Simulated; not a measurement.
# Bi2Br6Cs2, PBE: a self-consistent calculation at fixed positions

Program: an electronic-structure code (development build), plane waves with its own PAW datasets. The cell is a slab in vacuum. It was generated, and needn't be a real material.

## Input

Lengths are in Å, energies in eV and positions fractional. Keys for the starting density, mixing and convergence are left out.

```yaml
crystal:
  lattice:
    - [6.8029, 0.0, 0.0]
    - [-0.151914, -5.901472, 0.0]
    - [0.0, 0.0, 21.59299804]
  atoms:
    - { symbol: Bi, position: [0.261573, 0.968136, 0.51067207] }
    - { symbol: Bi, position: [0.276485, 0.469718, 0.4973708] }
    - { symbol: Br, position: [0.239421, 0.257867, 0.39364613] }
    - { symbol: Br, position: [0.525595, 0.730397, 0.45401716] }
    - { symbol: Br, position: [0.536951, 0.188587, 0.55339577] }
    - { symbol: Br, position: [0.258373, 0.684918, 0.60635388] }
    - { symbol: Br, position: [0.957057, 0.211343, 0.55441752] }
    - { symbol: Br, position: [0.965652, 0.743001, 0.45579436] }
    - { symbol: Cs, position: [0.783641, 0.21311, 0.41212937] }
    - { symbol: Cs, position: [0.739695, 0.712496, 0.59376461] }
kpoints:
  mp_grid: { grid: [3, 3, 1], shift: [0.5, 0.5, 0.0] }
magnetization:
  spin_polarized: false
scf:
  occupations: { method: fermi_dirac }
  lower_state_search: "off"
hamiltonian:
  pseudopotentials: { kind: paw }
  xc: pbe
efield:
  axis: 3
  dipole_correction: true
basis:
  ecutwfc: 420
```

## Result

- Free energy: -52834.6579 eV per cell, -5283.4658 eV per atom (its zero depends on the PAW datasets)
- Energy extrapolated to zero smearing: -52834.6095 eV per cell
- Valence electrons: 90
- k-points at the start of the run: 5
- Spin: not polarised

Electrons near each atom are the smooth valence density's integral over a sphere (radii in Å: Bi 1.40, Br 1.40, Cs 1.40). The spheres may overlap, only waves up to 11 Å⁻¹ are summed, and the values aren't ionic charges.

| Atom | Electrons |
|---|---|
| Bi 1 | 13.17 |
| Bi 2 | 13.13 |
| Br 3 | 6.22 |
| Br 4 | 6.37 |
| Br 5 | 6.38 |
| Br 6 | 6.25 |
| Br 7 | 6.23 |
| Br 8 | 6.27 |
| Cs 9 | 6.74 |
| Cs 10 | 6.74 |

Long-wave Fourier components of the smooth valence density, as its integral over the cell times exp(-iG·r), in electrons:

| h k l | d, Å | Re | Im |
|---|---|---|---|
| 0 0 1 | 21.593 | -81.3 | 1.74 |
| 0 0 2 | 10.796 | 59.2 | -2.85 |
| 0 0 3 | 7.198 | -33.1 | 3.04 |
| 1 0 0 | 6.801 | -1.97 | -18.7 |
| 1 0 1 | 6.487 | 2.08 | 16.8 |
| 1 0 -1 | 6.487 | 2.10 | 19.6 |
| 0 1 0 | 5.902 | -0.06 | 0.14 |
| 1 0 2 | 5.754 | -2.67 | -15.2 |
| 1 0 -2 | 5.754 | -2.12 | -19.5 |
| 0 1 1 | 5.693 | -7.23 | -0.67 |
| 0 1 -1 | 5.693 | 6.52 | 0.11 |
| 0 0 4 | 5.398 | 12.5 | -2.52 |
| 0 1 2 | 5.178 | 10.2 | 0.55 |
| 0 1 -2 | 5.178 | -7.59 | 0.77 |

This state isn't known to be the ground state.
